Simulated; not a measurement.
# Y4F4O4, a composed functional: a self-consistent calculation at fixed positions

Program: an electronic-structure code (development build), plane waves with its own PAW datasets. The cell is a slab in vacuum. It was generated, and needn't be a real material.

## Input

Lengths are in Å, energies in eV and positions fractional. Keys for the starting density, mixing and convergence are left out.

```yaml
crystal:
  lattice:
    - [3.637829, 0.0, 0.0]
    - [-1.797282, 6.242647, 0.0]
    - [0.0, 0.0, 15.909581]
  atoms:
    - { symbol: "Y", position: [0.116482, 0.727827, 0.054505] }
    - { symbol: "Y", position: [0.599107, 0.785724, 0.250396] }
    - { symbol: "Y", position: [0.402878, 0.330384, 0.14872] }
    - { symbol: "Y", position: [0.911327, 0.381126, 0.347398] }
    - { symbol: F, position: [0.303208, 0.12653, 0.025627] }
    - { symbol: F, position: [0.829578, 0.17183, 0.221172] }
    - { symbol: F, position: [0.216526, 0.925129, 0.177902] }
    - { symbol: F, position: [0.711693, 0.98109, 0.373878] }
    - { symbol: O, position: [0.943506, 0.357733, 0.083811] }
    - { symbol: O, position: [0.437374, 0.421929, 0.275714] }
    - { symbol: O, position: [0.59577, 0.684872, 0.123377] }
    - { symbol: O, position: [0.099143, 0.724173, 0.320228] }
kpoints:
  mp_grid: { grid: [5, 3, 1], shift: [0.5, 0.0, 0.0] }
magnetization:
  spin_polarized: false
scf:
  occupations: { method: gaussian, width: 0.0257 }
  lower_state_search: "off"
hamiltonian:
  pseudopotentials: { kind: paw }
  xc: { exchange: r2scan, correlation: pbesol }
basis:
  ecutwfc: 500
```

## Result

- Free energy: -21011.3986 eV per cell, -1750.9499 eV per atom (its zero depends on the PAW datasets)
- Energy extrapolated to zero smearing: -21011.3986 eV per cell
- Valence electrons: 96
- k-points at the start of the run: 8
- Spin: not polarised

Electrons near each atom are the smooth valence density's integral over a sphere (radii in Å: Y 1.40, F 0.96, O 0.95). The spheres may overlap, only waves up to 11 Å⁻¹ are summed, and the values aren't ionic charges.

| Atom | Electrons |
|---|---|
| Y 1 | 8.96 |
| Y 2 | 9.22 |
| Y 3 | 9.33 |
| Y 4 | 9.00 |
| F 5 | 6.72 |
| F 6 | 6.81 |
| F 7 | 6.83 |
| F 8 | 6.73 |
| O 9 | 5.78 |
| O 10 | 5.88 |
| O 11 | 5.89 |
| O 12 | 5.78 |

Long-wave Fourier components of the smooth valence density, as its integral over the cell times exp(-iG·r), in electrons:

| h k l | d, Å | Re | Im |
|---|---|---|---|
| 0 0 1 | 15.910 | 22.4 | -69.2 |
| 0 0 2 | 7.955 | -18.8 | -13.9 |
| 0 1 0 | 6.243 | -0.92 | 0.29 |
| 0 1 1 | 5.811 | 0.60 | 1.15 |
| 0 1 -1 | 5.811 | -1.86 | -3.26 |
| 0 0 3 | 5.303 | 9.66 | -7.84 |
| 0 1 2 | 4.911 | 1.18 | -0.38 |
| 0 1 -2 | 4.911 | 2.97 | -3.67 |
| 0 1 3 | 4.042 | -3.31 | 4.36 |
| 0 1 -3 | 4.042 | -1.43 | -0.71 |
| 0 0 4 | 3.977 | -5.73 | -14.6 |
| 1 0 0 | 3.496 | 0.49 | -1.48 |
| 1 -1 0 | 3.489 | -4.31 | 1.19 |
| 1 0 1 | 3.414 | 2.03 | -11.8 |

This state isn't known to be the ground state.
